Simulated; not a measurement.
# NaBiCs2Cl6, r2SCAN: a self-consistent calculation at fixed positions

Program: an electronic-structure code (development build), plane waves with its own PAW datasets. The cell is strained, with displaced atoms. It was generated, and needn't be a real material.

## Input

Lengths are in Å, energies in eV and positions fractional. Keys for the starting density, mixing and convergence are left out.

```yaml
crystal:
  lattice:
    - [-0.115704, 5.100146, 5.124714]
    - [5.063703, -0.091063, 5.100073]
    - [5.251665, 5.263468, -0.279025]
  atoms:
    - { symbol: Na, position: [0.010757, 0.990526, 0.985496] }
    - { symbol: Bi, position: [0.460856, 0.497733, 0.519262] }
    - { symbol: Cs, position: [0.258911, 0.254538, 0.25042] }
    - { symbol: Cs, position: [0.752837, 0.745681, 0.766212] }
    - { symbol: Cl, position: [0.766115, 0.255971, 0.221591] }
    - { symbol: Cl, position: [0.24522, 0.749776, 0.282179] }
    - { symbol: Cl, position: [0.244225, 0.766312, 0.731973] }
    - { symbol: Cl, position: [0.742151, 0.235687, 0.730283] }
    - { symbol: Cl, position: [0.240445, 0.226429, 0.759063] }
    - { symbol: Cl, position: [0.735187, 0.735444, 0.241383] }
kpoints:
  mp_grid: { grid: [3, 3, 3], shift: [0.0, 0.0, 0.0] }
magnetization:
  spin_polarized: false
scf:
  occupations: { method: fermi_dirac }
  lower_state_search: "off"
hamiltonian:
  pseudopotentials: { kind: paw }
  xc: r2scan
basis:
  ecutwfc: 500
```

## Result

- Free energy: -31790.0825 eV per cell, -3179.0083 eV per atom (its zero depends on the PAW datasets)
- Energy extrapolated to zero smearing: -31790.0825 eV per cell
- Valence electrons: 84
- k-points at the start of the run: 14
- Spin: not polarised

Electrons near each atom are the smooth valence density's integral over a sphere (radii in Å: Na 1.40, Bi 1.40, Cs 1.40, Cl 1.28). The spheres may overlap, only waves up to 11 Å⁻¹ are summed, and the values aren't ionic charges.

| Atom | Electrons |
|---|---|
| Na 1 | 8.44 |
| Bi 2 | 12.76 |
| Cs 3 | 6.68 |
| Cs 4 | 6.68 |
| Cl 5 | 6.24 |
| Cl 6 | 6.34 |
| Cl 7 | 6.30 |
| Cl 8 | 6.28 |
| Cl 9 | 6.29 |
| Cl 10 | 6.25 |

Long-wave Fourier components of the smooth valence density, as the integral over the cell of the density times exp(-iG·r), in electrons:

| h k l | d, Å | Re | Im |
|---|---|---|---|
| 0 0 1 | 6.282 | -4.45 | 2.24 |
| 1 0 0 | 6.028 | -3.54 | -3.31 |
| 0 1 0 | 5.989 | -3.25 | 0.23 |
| 1 1 1 | 5.852 | -7.14 | -1.23 |
| 1 1 0 | 5.241 | 18.5 | 0.93 |
| 1 0 1 | 5.222 | 18.8 | 4.82 |
| 0 1 1 | 5.209 | 18.3 | 1.12 |
| 1 0 -1 | 3.805 | 15.5 | 4.09 |
| 0 1 -1 | 3.791 | 16.1 | -2.38 |
| 1 1 2 | 3.710 | 16.4 | 0.16 |
| 1 -1 0 | 3.667 | 15.5 | 0.28 |
| 2 1 1 | 3.614 | 15.5 | -0.47 |
| 1 2 1 | 3.593 | 15.4 | -0.03 |
| 1 1 -1 | 3.256 | -2.57 | -4.20 |

This state isn't known to be the ground state.
